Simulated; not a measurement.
# Ag, r2SCAN: a self-consistent calculation at fixed positions

Program: an electronic-structure code (development build), plane waves with its own PAW datasets. The system is an isolated atom, molecule or cluster in a periodic box.

## Input

Lengths are in Å, energies in eV and positions fractional. Keys for the starting density, mixing and convergence are left out.

```yaml
crystal:
  lattice:
    - [8.984999, 0.0, 0.0]
    - [0.0, 9.266214, 0.0]
    - [0.0, 0.0, 8.982255]
  atoms:
    - { symbol: Ag, position: [0.5, 0.5, 0.5], spin: 1.0 }
kpoints:
  mp_grid: { grid: [1, 1, 1], shift: [0.0, 0.0, 0.0] }
magnetization:
  spin_polarized: true
scf:
  occupations: { method: fermi_dirac }
hamiltonian:
  pseudopotentials: { kind: paw }
  xc: r2scan
basis:
  ecutwfc: 500
```

## Result

- Free energy: -7601.0834 eV per cell, -7601.0834 eV per atom (its zero depends on the PAW datasets)
- Energy extrapolated to zero smearing: -7601.0829 eV per cell
- Valence electrons: 19
- k-points at the start of the run: 1
- Spin: collinear
- Total spin moment of the cell: about -1.0 μB

Electrons near each atom are the smooth valence density's integral over a sphere (radii in Å: Ag 1.40). The spheres may overlap, only waves up to 11 Å⁻¹ are summed, and the values aren't ionic charges. The spin moments are the program's own, from other spheres that don't overlap.

| Atom | Electrons | Spin moment, μB |
|---|---|---|
| Ag 1 | 17.81 | -0.99 |

Long-wave Fourier components of the smooth valence density, as its integral over the cell times exp(-iG·r), in electrons:

| h k l | d, Å | Re | Im |
|---|---|---|---|
| 0 1 0 | 9.266 | -18.1 | 0.00 |
| 1 0 0 | 8.985 | -18.0 | 0.00 |
| 0 0 1 | 8.982 | -18.0 | 0.00 |
| 1 1 0 | 6.450 | 17.2 | 0.00 |
| 1 -1 0 | 6.450 | 17.2 | 0.00 |
| 0 1 1 | 6.449 | 17.2 | 0.00 |
| 0 1 -1 | 6.449 | 17.2 | 0.00 |
| 1 0 1 | 6.352 | 17.2 | 0.00 |
| 1 0 -1 | 6.352 | 17.2 | 0.00 |
| 1 1 1 | 5.239 | -16.4 | 0.00 |
| 1 1 -1 | 5.239 | -16.4 | 0.00 |
| 1 -1 1 | 5.239 | -16.4 | 0.00 |
| 1 -1 -1 | 5.239 | -16.4 | 0.00 |
| 0 2 0 | 4.633 | 15.8 | 0.00 |

This state isn't known to be the ground state.
